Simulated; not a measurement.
# ZnRbF3, r2SCAN: a self-consistent calculation at fixed positions

Program: an electronic-structure code (development build), plane waves with its own PAW datasets. The cell is a known structure type with other elements put in, at an estimated volume. It was generated, and needn't be a real material.

## Input

Lengths are in Å, energies in eV and positions fractional. Keys for the starting density, mixing and convergence are left out.

```yaml
crystal:
  lattice:
    - [4.29576, 0.0, 0.0]
    - [0.0, 4.29576, 0.0]
    - [0.0, 0.0, 4.29576]
  atoms:
    - { symbol: Zn, position: [0.5, 0.5, 0.5] }
    - { symbol: Rb, position: [0.0, 0.0, 0.0] }
    - { symbol: F, position: [0.5, 0.5, 0.0] }
    - { symbol: F, position: [0.0, 0.5, 0.5] }
    - { symbol: F, position: [0.5, 0.0, 0.5] }
kpoints:
  mp_grid: { grid: [4, 4, 4], shift: [0.0, 0.0, 0.0] }
magnetization:
  spin_polarized: false
scf:
  occupations: { method: fermi_dirac, width: 0.1232 }
  lower_state_search: "off"
hamiltonian:
  pseudopotentials: { kind: paw }
  xc: r2scan
basis:
  ecutwfc: 500
```

## Result

- Free energy: -9038.0308 eV per cell, -1807.6062 eV per atom (its zero depends on the PAW datasets)
- Energy extrapolated to zero smearing: -9038.0308 eV per cell
- Valence electrons: 42
- k-points at the start of the run: 10
- Spin: not polarised

Electrons near each atom are the smooth valence density's integral over a sphere (radii in Å: Zn 1.40, Rb 1.40, F 0.96). The spheres may overlap, only waves up to 11 Å⁻¹ are summed, and the values aren't ionic charges.

| Atom | Electrons |
|---|---|
| Zn 1 | 11.01 |
| Rb 2 | 7.52 |
| F 3 | 6.71 |
| F 4 | 6.71 |
| F 5 | 6.71 |

Long-wave Fourier components of the smooth valence density, as its integral over the cell times exp(-iG·r), in electrons:

| h k l | d, Å | Re | Im |
|---|---|---|---|
| 0 0 1 | 4.296 | -10.1 | 0.00 |
| 0 1 0 | 4.296 | -10.1 | 0.00 |
| 1 0 0 | 4.296 | -10.1 | 0.00 |
| 0 1 1 | 3.038 | 7.05 | 0.00 |
| 0 1 -1 | 3.038 | 7.05 | 0.00 |
| 1 0 1 | 3.038 | 7.05 | 0.00 |
| 1 0 -1 | 3.038 | 7.05 | 0.00 |
| 1 1 0 | 3.038 | 7.05 | 0.00 |
| 1 -1 0 | 3.038 | 7.05 | 0.00 |
| 1 1 1 | 2.480 | 10.2 | 0.00 |
| 1 1 -1 | 2.480 | 10.2 | 0.00 |
| 1 -1 1 | 2.480 | 10.2 | 0.00 |
| 1 -1 -1 | 2.480 | 10.2 | 0.00 |
| 0 0 2 | 2.148 | 22.1 | 0.00 |

This state isn't known to be the ground state.
